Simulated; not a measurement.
# Mn2Se2, PBE: a self-consistent calculation at fixed positions

Program: an electronic-structure code (development build), plane waves with its own PAW datasets. The cell is a crystal's, with a point defect. It was generated, and needn't be a real material.

## Input

Lengths are in Å, energies in eV and positions fractional. Keys for the starting density, mixing and convergence are left out.

```yaml
crystal:
  lattice:
    - [-2.653878, 5.350556, 2.566967]
    - [2.628724, -0.038317, 2.618446]
    - [2.613528, 2.666663, -0.023121]
  atoms:
    - { symbol: Mn, position: [0.270647, 0.711358, 0.497909] }
    - { symbol: Se, position: [0.704881, 0.195238, 0.55111] }
    - { symbol: Mn, position: [0.05362, 0.907555, 0.018218] }
    - { symbol: Se, position: [0.504017, 0.494933, 0.96068] }
kpoints:
  mp_grid: { grid: [3, 6, 6], shift: [0.5, 0.0, 0.0] }
magnetization:
  spin_polarized: false
scf:
  occupations: { method: fermi_dirac }
  lower_state_search: "off"
hamiltonian:
  pseudopotentials: { kind: paw }
  xc: pbe
basis:
  ecutwfc: 420
```

## Result

- Free energy: -18730.7193 eV per cell, -4682.6798 eV per atom (its zero depends on the PAW datasets)
- Energy extrapolated to zero smearing: -18730.5965 eV per cell
- Valence electrons: 62
- k-points at the start of the run: 56
- Spin: not polarised

Electrons near each atom are the smooth valence density's integral over a sphere (radii in Å: Mn 1.40, Se 1.40). The spheres may overlap, only waves up to 11 Å⁻¹ are summed, and the values aren't ionic charges.

| Atom | Electrons |
|---|---|
| Mn 1 | 14.44 |
| Se 2 | 15.10 |
| Mn 3 | 14.12 |
| Se 4 | 15.26 |

Long-wave Fourier components of the smooth valence density, as its integral over the cell times exp(-iG·r), in electrons:

| h k l | d, Å | Re | Im |
|---|---|---|---|
| 1 0 0 | 6.081 | -7.25 | -3.83 |
| 1 0 1 | 3.226 | -0.49 | -7.74 |
| 0 1 0 | 3.183 | -1.07 | 5.38 |
| 0 1 1 | 3.160 | 1.22 | 2.57 |
| 1 -1 0 | 3.080 | -3.50 | -4.50 |
| 0 0 1 | 3.057 | 0.12 | 4.85 |
| 2 0 0 | 3.041 | -0.35 | -10.3 |
| 1 1 1 | 3.022 | 0.10 | -0.52 |
| 2 0 1 | 2.680 | 35.5 | -4.76 |
| 1 -1 -1 | 2.627 | 34.3 | -10.8 |
| 1 1 0 | 2.617 | 36.4 | 9.17 |
| 2 -1 0 | 2.453 | -0.23 | -9.05 |
| 1 0 -1 | 2.411 | 6.24 | 1.69 |
| 2 1 1 | 2.404 | 4.82 | -2.74 |

This state isn't known to be the ground state.
